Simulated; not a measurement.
# Sr2Ir4Rh4, r2SCAN: a self-consistent calculation at fixed positions

Program: an electronic-structure code (development build), plane waves with its own PAW datasets. The cell is a known structure type with other elements put in, at an estimated volume. It was generated, and needn't be a real material.

## Input

Lengths are in Å, energies in eV and positions fractional. Keys for the starting density, mixing and convergence are left out.

```yaml
crystal:
  lattice:
    - [0.0, 4.91592, 3.150601]
    - [0.0, -4.91592, 3.150601]
    - [5.605424, 0.0, -3.150601]
  atoms:
    - { symbol: Sr, position: [0.0, 0.0, 0.0] }
    - { symbol: Sr, position: [0.75, 0.25, 0.5] }
    - { symbol: Ir, position: [0.323, 0.677, 0.0] }
    - { symbol: Ir, position: [0.677, 0.323, 0.0] }
    - { symbol: Ir, position: [0.427, 0.573, 0.5] }
    - { symbol: Ir, position: [0.073, 0.927, 0.5] }
    - { symbol: Rh, position: [0.3698, 0.3698, 0.7396] }
    - { symbol: Rh, position: [0.6302, 0.6302, 0.2604] }
    - { symbol: Rh, position: [0.3802, 0.8802, 0.7604] }
    - { symbol: Rh, position: [0.1198, 0.6198, 0.2396] }
kpoints:
  mp_grid: { grid: [4, 4, 3], shift: [0.5, 0.5, 0.0] }
magnetization:
  spin_polarized: false
scf:
  occupations: { method: fermi_dirac }
  lower_state_search: "off"
hamiltonian:
  pseudopotentials: { kind: paw }
  xc: r2scan
basis:
  ecutwfc: 500
```

## Result

- Free energy: -80555.7401 eV per cell, -8055.5740 eV per atom (its zero depends on the PAW datasets)
- Energy extrapolated to zero smearing: -80555.6192 eV per cell
- Valence electrons: 156
- k-points at the start of the run: 16
- Spin: not polarised

Electrons near each atom are the smooth valence density's integral over a sphere (radii in Å: Sr 1.40, Ir 1.40, Rh 1.40). The spheres may overlap, only waves up to 11 Å⁻¹ are summed, and the values aren't ionic charges.

| Atom | Electrons |
|---|---|
| Sr 1 | 8.12 |
| Sr 2 | 8.12 |
| Ir 3 | 17.01 |
| Ir 4 | 17.01 |
| Ir 5 | 17.01 |
| Ir 6 | 17.01 |
| Rh 7 | 17.57 |
| Rh 8 | 17.57 |
| Rh 9 | 17.57 |
| Rh 10 | 17.57 |

Long-wave Fourier components of the smooth valence density, as its integral over the cell times exp(-iG·r), in electrons:

| h k l | d, Å | Re | Im |
|---|---|---|---|
| 0 1 0 | 4.795 | -24.2 | 24.2 |
| 0 1 -1 | 4.795 | -24.2 | -24.2 |
| 1 0 0 | 4.795 | -24.2 | -24.2 |
| 1 0 -1 | 4.795 | -24.2 | 24.2 |
| 1 -1 1 | 3.696 | -20.6 | 0.00 |
| 1 -1 -1 | 3.696 | -20.6 | 0.00 |
| 0 1 1 | 3.055 | 12.5 | 12.5 |
| 0 1 -2 | 3.055 | 12.5 | -12.5 |
| 1 0 1 | 3.055 | 12.5 | -12.5 |
| 1 0 -2 | 3.055 | 12.5 | 12.5 |
| 1 -2 0 | 2.814 | 8.81 | -8.81 |
| 1 -2 1 | 2.814 | 8.82 | 8.82 |
| 2 -1 0 | 2.814 | 8.81 | -8.81 |
| 2 -1 -1 | 2.814 | 8.82 | 8.82 |

This state isn't known to be the ground state.
